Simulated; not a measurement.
# F6KI2Cu, a composed functional: a self-consistent calculation at fixed positions

Program: an electronic-structure code (development build), plane waves with its own PAW datasets. The cell is a known structure type with other elements put in, at an estimated volume. It was generated, and needn't be a real material.

## Input

Lengths are in Å, energies in eV and positions fractional. Keys for the starting density, mixing and convergence are left out.

```yaml
crystal:
  lattice:
    - [0.0, 4.63716131, 4.63716131]
    - [4.63716131, 0.0, 4.63716131]
    - [4.63716131, 4.63716131, 0.0]
  atoms:
    - { symbol: F, position: [0.773, 0.227, 0.227] }
    - { symbol: F, position: [0.227, 0.773, 0.227] }
    - { symbol: F, position: [0.227, 0.773, 0.773] }
    - { symbol: F, position: [0.773, 0.227, 0.773] }
    - { symbol: F, position: [0.227, 0.227, 0.773] }
    - { symbol: F, position: [0.773, 0.773, 0.227] }
    - { symbol: K, position: [0.5, 0.5, 0.5] }
    - { symbol: I, position: [0.25, 0.25, 0.25] }
    - { symbol: I, position: [0.75, 0.75, 0.75] }
    - { symbol: Cu, position: [0.0, 0.0, 0.0] }
kpoints:
  mp_grid: { grid: [4, 4, 4], shift: [0.0, 0.0, 0.0] }
magnetization:
  spin_polarized: false
scf:
  occupations: { method: fermi_dirac }
  lower_state_search: "off"
hamiltonian:
  pseudopotentials: { kind: paw }
  xc: { exchange: rpbe, correlation: vwn5 }
basis:
  ecutwfc: 420
```

## Result

- Free energy: -28305.7267 eV per cell, -2830.5727 eV per atom (its zero depends on the PAW datasets)
- Energy extrapolated to zero smearing: -28305.3413 eV per cell
- Valence electrons: 104
- k-points at the start of the run: 8
- Spin: not polarised

Electrons near each atom are the smooth valence density's integral over a sphere (radii in Å: F 0.96, K 1.40, I 1.40, Cu 1.40). The spheres may overlap, only waves up to 11 Å⁻¹ are summed, and the values aren't ionic charges.

| Atom | Electrons |
|---|---|
| F 1 | 6.60 |
| F 2 | 6.60 |
| F 3 | 6.60 |
| F 4 | 6.60 |
| F 5 | 6.60 |
| F 6 | 6.60 |
| K 7 | 7.90 |
| I 8 | 14.68 |
| I 9 | 14.68 |
| Cu 10 | 18.17 |

Long-wave Fourier components of the smooth valence density, as its integral over the cell times exp(-iG·r), in electrons:

| h k l | d, Å | Re | Im |
|---|---|---|---|
| 0 0 1 | 5.354 | 15.4 | 0.00 |
| 0 1 0 | 5.354 | 15.4 | 0.00 |
| 1 0 0 | 5.354 | 15.4 | 0.00 |
| 1 1 1 | 5.354 | 15.4 | 0.00 |
| 0 1 1 | 4.637 | 10.3 | 0.00 |
| 1 0 1 | 4.637 | 10.3 | 0.00 |
| 1 1 0 | 4.637 | 10.3 | 0.00 |
| 0 1 -1 | 3.279 | 31.2 | 0.00 |
| 1 0 -1 | 3.279 | 31.2 | 0.00 |
| 1 1 2 | 3.279 | 31.2 | 0.00 |
| 1 -1 0 | 3.279 | 31.2 | 0.00 |
| 1 2 1 | 3.279 | 31.2 | 0.00 |
| 2 1 1 | 3.279 | 31.2 | 0.00 |
| 0 1 2 | 2.796 | 7.72 | 0.00 |

This state isn't known to be the ground state.
